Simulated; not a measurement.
# NiAu3, a composed functional: a self-consistent calculation at fixed positions

Program: an electronic-structure code (development build), plane waves with its own PAW datasets. The cell is a known structure type with other elements put in, at an estimated volume. It was generated, and needn't be a real material.

## Input

Lengths are in Å, energies in eV and positions fractional. Keys for the starting density, mixing and convergence are left out.

```yaml
crystal:
  lattice:
    - [4.08966, 0.0, 0.0]
    - [0.0, 4.08966, 0.0]
    - [0.0, 0.0, 4.08966]
  atoms:
    - { symbol: Ni, position: [0.0, 0.0, 0.0], spin: 1.4 }
    - { symbol: Au, position: [0.0, 0.5, 0.5] }
    - { symbol: Au, position: [0.5, 0.0, 0.5] }
    - { symbol: Au, position: [0.5, 0.5, 0.0] }
  symmetry: { detect: false, time_reversal: true }
kpoints:
  mp_grid: { grid: [5, 5, 5], shift: [0, 0, 0] }
magnetization:
  spin_polarized: true
scf:
  occupations: { method: fermi_dirac }
hamiltonian:
  pseudopotentials: { kind: paw }
  xc: { exchange: pbe, correlation: pbe, exx: { coeff: 0.218 } }
basis:
  ecutwfc: 420
```

## Result

- Free energy: -45286.0647 eV per cell, -11321.5162 eV per atom (its zero depends on the PAW datasets)
- Valence electrons: 75
- Spin: collinear
- Total spin moment of the cell: about 1.2 μB

Electrons near each atom are the smooth valence density's integral over a sphere (radii in Å: Ni 1.38, Au 1.40). The spheres may overlap, only waves up to 11 Å⁻¹ are summed, and the values aren't ionic charges. The spin moments are the program's own, from other spheres that don't overlap.

| Atom | Electrons | Spin moment, μB |
|---|---|---|
| Ni 1 | 17.20 | 1.05 |
| Au 2 | 17.83 | 0.04 |
| Au 3 | 17.83 | 0.04 |
| Au 4 | 17.83 | 0.04 |

Long-wave Fourier components of the smooth valence density, as its integral over the cell times exp(-iG·r), in electrons:

| h k l | d, Å | Re | Im |
|---|---|---|---|
| 0 0 1 | 4.090 | 0.79 | 0.00 |
| 0 1 0 | 4.090 | 0.79 | 0.00 |
| 1 0 0 | 4.090 | 0.79 | 0.00 |
| 0 1 1 | 2.892 | 1.97 | 0.00 |
| 0 1 -1 | 2.892 | 2.06 | 0.00 |
| 1 0 1 | 2.892 | 1.97 | 0.00 |
| 1 0 -1 | 2.892 | 2.06 | 0.00 |
| 1 1 0 | 2.892 | 2.06 | 0.00 |
| 1 -1 0 | 2.892 | 1.97 | 0.00 |
| 1 1 1 | 2.361 | 39.0 | 0.00 |
| 1 1 -1 | 2.361 | 39.1 | 0.00 |
| 1 -1 1 | 2.361 | 39.0 | 0.00 |
| 1 -1 -1 | 2.361 | 39.0 | 0.00 |
| 0 0 2 | 2.045 | 32.8 | 0.00 |

This state isn't known to be the ground state.
